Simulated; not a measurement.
# Dy4Sb4Te4, r2SCAN: a self-consistent calculation at fixed positions

Program: an electronic-structure code (development build), plane waves with its own PAW datasets. The cell is a known structure type with other elements put in, then strained and with its atoms displaced. It was generated, and needn't be a real material.

## Input

Lengths are in Å, energies in eV and positions fractional. Keys for the starting density, mixing and convergence are left out.

```yaml
crystal:
  lattice:
    - [7.564975, -0.179376, -0.152798]
    - [-0.096318, 4.193058, -0.026588]
    - [-0.200373, -0.064933, 10.428097]
  atoms:
    - { symbol: Dy, position: [0.24496, 0.262502, 0.328819] }
    - { symbol: Dy, position: [0.294145, 0.671909, 0.821551] }
    - { symbol: Dy, position: [0.680319, 0.251951, 0.161527] }
    - { symbol: Dy, position: [0.784051, 0.640483, 0.652589] }
    - { symbol: Sb, position: [0.140594, 0.288197, 0.035334] }
    - { symbol: Sb, position: [0.411707, 0.734937, 0.55154] }
    - { symbol: Sb, position: [0.576451, 0.322709, 0.450594] }
    - { symbol: Sb, position: [0.873036, 0.729154, 0.967735] }
    - { symbol: Te, position: [0.089009, 0.220208, 0.651539] }
    - { symbol: Te, position: [0.396081, 0.784553, 0.135772] }
    - { symbol: Te, position: [0.587393, 0.271348, 0.819858] }
    - { symbol: Te, position: [0.901777, 0.790783, 0.350517] }
kpoints:
  mp_grid: { grid: [3, 4, 2], shift: [0.5, 0.5, 0.0] }
magnetization:
  spin_polarized: false
scf:
  occupations: { method: fermi_dirac }
  lower_state_search: standard
hamiltonian:
  pseudopotentials: { kind: paw }
  xc: r2scan
basis:
  ecutwfc: 500
```

## Result

- Free energy: -96440.2417 eV per cell, -8036.6868 eV per atom (its zero depends on the PAW datasets)
- Energy extrapolated to zero smearing: -96439.6608 eV per cell
- Valence electrons: 204
- k-points at the start of the run: 12
- Spin: not polarised

Electrons near each atom are the smooth valence density's integral over a sphere (radii in Å: Dy 1.40, Sb 1.40, Te 1.40). The spheres may overlap, only waves up to 11 Å⁻¹ are summed, and the values aren't ionic charges.

| Atom | Electrons |
|---|---|
| Dy 1 | 17.87 |
| Dy 2 | 17.90 |
| Dy 3 | 17.82 |
| Dy 4 | 17.94 |
| Sb 5 | 13.18 |
| Sb 6 | 13.40 |
| Sb 7 | 13.49 |
| Sb 8 | 13.11 |
| Te 9 | 14.24 |
| Te 10 | 14.32 |
| Te 11 | 14.30 |
| Te 12 | 14.16 |

Long-wave Fourier components of the smooth valence density, as its integral over the cell times exp(-iG·r), in electrons:

| h k l | d, Å | Re | Im |
|---|---|---|---|
| 0 0 1 | 10.421 | -2.25 | 2.16 |
| 1 0 0 | 7.554 | -13.4 | -3.58 |
| 1 0 -1 | 6.236 | 5.37 | -5.89 |
| 1 0 1 | 6.004 | 2.89 | -0.73 |
| 0 0 2 | 5.211 | -8.92 | -7.05 |
| 1 0 -2 | 4.371 | -9.27 | 1.27 |
| 1 0 2 | 4.212 | 16.4 | 3.54 |
| 0 1 0 | 4.189 | -22.2 | -4.28 |
| 0 1 -1 | 3.906 | 23.0 | 15.4 |
| 0 1 1 | 3.868 | -18.0 | -15.1 |
| 2 0 0 | 3.777 | -24.2 | 3.98 |
| 1 -1 0 | 3.739 | 11.0 | -8.95 |
| 2 0 -1 | 3.597 | -10.6 | -5.60 |
| 1 1 0 | 3.593 | 0.64 | 1.26 |

This state isn't known to be the ground state.
